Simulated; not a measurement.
# Pd3Sc, a composed functional: a self-consistent calculation at fixed positions

Program: an electronic-structure code (development build), plane waves with its own PAW datasets. The cell matches entry 1523568 of the Crystallography Open Database, at 0.988 times its volume per atom.

## Input

Lengths are in Å, energies in eV and positions fractional. Keys for the starting density, mixing and convergence are left out.

```yaml
crystal:
  lattice:
    - [3.9534877, 0.0, 0.0]
    - [0.0, 3.9534877, 0.0]
    - [0.0, 0.0, 3.9534877]
  atoms:
    - { symbol: Pd, position: [0.0, 0.5, 0.5] }
    - { symbol: Pd, position: [0.5, 0.0, 0.5] }
    - { symbol: Pd, position: [0.5, 0.5, 0.0] }
    - { symbol: Sc, position: [0.0, 0.0, 0.0] }
kpoints:
  mp_grid: { grid: [5, 5, 5], shift: [0.0, 0.0, 0.0] }
magnetization:
  spin_polarized: false
scf:
  occupations: { method: cold, width: 0.0303 }
  lower_state_search: "off"
hamiltonian:
  pseudopotentials: { kind: paw }
  xc:
    exchange: { pbe: { weight: 1.0, kappa: 0.921, mu: 0.2033 } }
    correlation: pbesol
basis:
  ecutwfc: 420
```

## Result

- Free energy: -23052.0006 eV per cell, -5763.0001 eV per atom (its zero depends on the PAW datasets)
- Energy extrapolated to zero smearing: -23051.9999 eV per cell
- Valence electrons: 65
- k-points at the start of the run: 10
- Spin: not polarised

Electrons near each atom are the smooth valence density's integral over a sphere (radii in Å: Pd 1.40, Sc 1.40). The spheres may overlap, only waves up to 11 Å⁻¹ are summed, and the values aren't ionic charges.

| Atom | Electrons |
|---|---|
| Pd 1 | 17.44 |
| Pd 2 | 17.44 |
| Pd 3 | 17.44 |
| Sc 4 | 9.74 |

Long-wave Fourier components of the smooth valence density, as its integral over the cell times exp(-iG·r), in electrons:

| h k l | d, Å | Re | Im |
|---|---|---|---|
| 0 0 1 | 3.954 | -6.19 | 0.00 |
| 0 1 0 | 3.954 | -6.19 | 0.00 |
| 1 0 0 | 3.954 | -6.19 | 0.00 |
| 0 1 1 | 2.796 | -5.05 | 0.00 |
| 0 1 -1 | 2.796 | -5.05 | 0.00 |
| 1 0 1 | 2.796 | -5.05 | 0.00 |
| 1 0 -1 | 2.796 | -5.05 | 0.00 |
| 1 1 0 | 2.796 | -5.05 | 0.00 |
| 1 -1 0 | 2.796 | -5.05 | 0.00 |
| 1 1 1 | 2.283 | 31.3 | 0.00 |
| 1 1 -1 | 2.283 | 31.3 | 0.00 |
| 1 -1 1 | 2.283 | 31.3 | 0.00 |
| 1 -1 -1 | 2.283 | 31.3 | 0.00 |
| 0 0 2 | 1.977 | 25.8 | 0.00 |

This state isn't known to be the ground state.
